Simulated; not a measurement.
# HgCd4As3, PBE: a self-consistent calculation at fixed positions

Program: an electronic-structure code (development build), plane waves with its own PAW datasets. The cell is a known structure type with other elements put in, at an estimated volume. It was generated, and needn't be a real material.

## Input

Lengths are in Å, energies in eV and positions fractional. Keys for the starting density, mixing and convergence are left out.

```yaml
crystal:
  lattice:
    - [4.325285, 0.0, 0.0]
    - [0.0, 4.325285, 0.0]
    - [0.0, 0.0, 10.370493]
  atoms:
    - { symbol: Hg, position: [0.0, 0.0, 0.5] }
    - { symbol: Cd, position: [0.0, 0.5, 0.16323] }
    - { symbol: Cd, position: [0.5, 0.0, 0.16323] }
    - { symbol: Cd, position: [0.0, 0.5, 0.83677] }
    - { symbol: Cd, position: [0.5, 0.0, 0.83677] }
    - { symbol: As, position: [0.5, 0.5, 0.3015] }
    - { symbol: As, position: [0.5, 0.5, 0.6985] }
    - { symbol: As, position: [0.0, 0.0, 0.0] }
kpoints:
  mp_grid: { grid: [4, 4, 2], shift: [0.0, 0.0, 0.5] }
magnetization:
  spin_polarized: false
scf:
  occupations: { method: fermi_dirac, width: 0.0949 }
  lower_state_search: "off"
hamiltonian:
  pseudopotentials: { kind: paw }
  xc: pbe
basis:
  ecutwfc: 420
```

## Result

- Free energy: -61398.5421 eV per cell, -7674.8178 eV per atom (its zero depends on the PAW datasets)
- Energy extrapolated to zero smearing: -61398.4963 eV per cell
- Valence electrons: 145
- k-points at the start of the run: 6
- Spin: not polarised

Electrons near each atom are the smooth valence density's integral over a sphere (radii in Å: Hg 1.40, Cd 1.40, As 1.40). The spheres may overlap, only waves up to 11 Å⁻¹ are summed, and the values aren't ionic charges.

| Atom | Electrons |
|---|---|
| Hg 1 | 18.47 |
| Cd 2 | 18.88 |
| Cd 3 | 18.88 |
| Cd 4 | 18.88 |
| Cd 5 | 18.88 |
| As 6 | 14.06 |
| As 7 | 14.06 |
| As 8 | 14.21 |

Long-wave Fourier components of the smooth valence density, as its integral over the cell times exp(-iG·r), in electrons:

| h k l | d, Å | Re | Im |
|---|---|---|---|
| 0 0 1 | 10.370 | 25.9 | 0.00 |
| 0 0 2 | 5.185 | -22.6 | 0.00 |
| 0 1 0 | 4.325 | 3.54 | 0.00 |
| 1 0 0 | 4.325 | 3.54 | 0.00 |
| 0 1 1 | 3.992 | 4.07 | 0.00 |
| 0 1 -1 | 3.992 | 4.07 | 0.00 |
| 1 0 1 | 3.992 | 4.07 | 0.00 |
| 1 0 -1 | 3.992 | 4.07 | 0.00 |
| 0 0 3 | 3.457 | -43.5 | 0.00 |
| 0 1 2 | 3.321 | 41.4 | 0.00 |
| 0 1 -2 | 3.321 | 41.4 | 0.00 |
| 1 0 2 | 3.321 | 41.4 | 0.00 |
| 1 0 -2 | 3.321 | 41.4 | 0.00 |
| 1 1 0 | 3.058 | -11.1 | 0.00 |

This state isn't known to be the ground state.
